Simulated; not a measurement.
# Cl4Pa, PBE: a self-consistent calculation at fixed positions

Program: an electronic-structure code (development build), plane waves with its own PAW datasets. The cell is a known structure type with other elements put in, at an estimated volume. It was generated, and needn't be a real material.

## Input

Lengths are in Å, energies in eV and positions fractional. Keys for the starting density, mixing and convergence are left out.

```yaml
crystal:
  lattice:
    - [4.047942, 4.25062, 0.0]
    - [4.047942, -4.25062, 0.0]
    - [0.0, 0.0, -3.634928]
  atoms:
    - { symbol: Cl, position: [0.1894, 0.8106, 0.5] }
    - { symbol: Cl, position: [0.8106, 0.1894, 0.5] }
    - { symbol: Pa, position: [0.0, 0.0, 0.0] }
    - { symbol: Cl, position: [0.2852, 0.2852, 0.0] }
    - { symbol: Cl, position: [0.7148, 0.7148, 0.0] }
kpoints:
  mp_grid: { grid: [3, 3, 5], shift: [0.5, 0.5, 0.5] }
magnetization:
  spin_polarized: false
scf:
  occupations: { method: fermi_dirac }
  lower_state_search: "off"
hamiltonian:
  pseudopotentials: { kind: paw }
  xc: pbe
basis:
  ecutwfc: 420
```

## Result

- Free energy: -17971.9232 eV per cell, -3594.3846 eV per atom (its zero depends on the PAW datasets)
- Energy extrapolated to zero smearing: -17971.8425 eV per cell
- Valence electrons: 41
- k-points at the start of the run: 12
- Spin: not polarised

Electrons near each atom are the smooth valence density's integral over a sphere (radii in Å: Cl 1.28, Pa 1.40). The spheres may overlap, only waves up to 11 Å⁻¹ are summed, and the values aren't ionic charges.

| Atom | Electrons |
|---|---|
| Cl 1 | 6.51 |
| Cl 2 | 6.51 |
| Pa 3 | 10.45 |
| Cl 4 | 6.39 |
| Cl 5 | 6.39 |

Long-wave Fourier components of the smooth valence density, as its integral over the cell times exp(-iG·r), in electrons:

| h k l | d, Å | Re | Im |
|---|---|---|---|
| 0 1 0 | 5.863 | 11.4 | 0.00 |
| 1 0 0 | 5.863 | 11.4 | 0.00 |
| 1 -1 0 | 4.251 | 10.5 | 0.00 |
| 1 1 0 | 4.048 | 8.06 | 0.00 |
| 0 0 1 | 3.635 | 6.33 | 0.00 |
| 0 1 1 | 3.089 | 0.73 | 0.00 |
| 0 1 -1 | 3.089 | 0.73 | 0.00 |
| 1 0 1 | 3.089 | 0.73 | 0.00 |
| 1 0 -1 | 3.089 | 0.73 | 0.00 |
| 0 2 0 | 2.931 | -6.36 | 0.00 |
| 2 0 0 | 2.931 | -6.36 | 0.00 |
| 1 -1 1 | 2.763 | 14.8 | 0.00 |
| 1 -1 -1 | 2.763 | 14.8 | 0.00 |
| 1 1 1 | 2.704 | -7.53 | 0.00 |

This state isn't known to be the ground state.
